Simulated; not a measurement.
# NiAl, r2SCAN: a self-consistent calculation at fixed positions

Program: an electronic-structure code (development build), plane waves with its own PAW datasets. The cell is a known structure type with other elements put in, at an estimated volume. It was generated, and needn't be a real material.

## Input

Lengths are in Å, energies in eV and positions fractional. Keys for the starting density, mixing and convergence are left out.

```yaml
crystal:
  lattice:
    - [2.847356, 0.0, 0.0]
    - [0.0, 2.847356, 0.0]
    - [0.0, 0.0, 2.847356]
  atoms:
    - { symbol: Ni, position: [0.5, 0.5, 0.5] }
    - { symbol: Al, position: [0.0, 0.0, 0.0] }
kpoints:
  mp_grid: { grid: [6, 6, 6], shift: [0.5, 0.5, 0.5] }
magnetization:
  spin_polarized: false
scf:
  occupations: { method: fermi_dirac }
  lower_state_search: "off"
hamiltonian:
  pseudopotentials: { kind: paw }
  xc: r2scan
basis:
  ecutwfc: 500
```

## Result

- Free energy: -6387.0678 eV per cell, -3193.5339 eV per atom (its zero depends on the PAW datasets)
- Energy extrapolated to zero smearing: -6387.0524 eV per cell
- Valence electrons: 21
- k-points at the start of the run: 10
- Spin: not polarised

Electrons near each atom are the smooth valence density's integral over a sphere (radii in Å: Ni 1.38, Al 1.40). The spheres may overlap, only waves up to 11 Å⁻¹ are summed, and the values aren't ionic charges.

| Atom | Electrons |
|---|---|
| Ni 1 | 18.00 |
| Al 2 | 2.66 |

Long-wave Fourier components of the smooth valence density, as its integral over the cell times exp(-iG·r), in electrons:

| h k l | d, Å | Re | Im |
|---|---|---|---|
| 0 0 1 | 2.847 | -12.9 | 0.00 |
| 0 1 0 | 2.847 | -12.9 | 0.00 |
| 1 0 0 | 2.847 | -12.9 | 0.00 |
| 0 1 1 | 2.013 | 10.4 | 0.00 |
| 0 1 -1 | 2.013 | 10.4 | 0.00 |
| 1 0 1 | 2.013 | 10.4 | 0.00 |
| 1 0 -1 | 2.013 | 10.4 | 0.00 |
| 1 1 0 | 2.013 | 10.4 | 0.00 |
| 1 -1 0 | 2.013 | 10.4 | 0.00 |
| 1 1 1 | 1.644 | -8.86 | 0.00 |
| 1 1 -1 | 1.644 | -8.86 | 0.00 |
| 1 -1 1 | 1.644 | -8.86 | 0.00 |
| 1 -1 -1 | 1.644 | -8.86 | 0.00 |
| 0 0 2 | 1.424 | 7.23 | 0.00 |

This state isn't known to be the ground state.
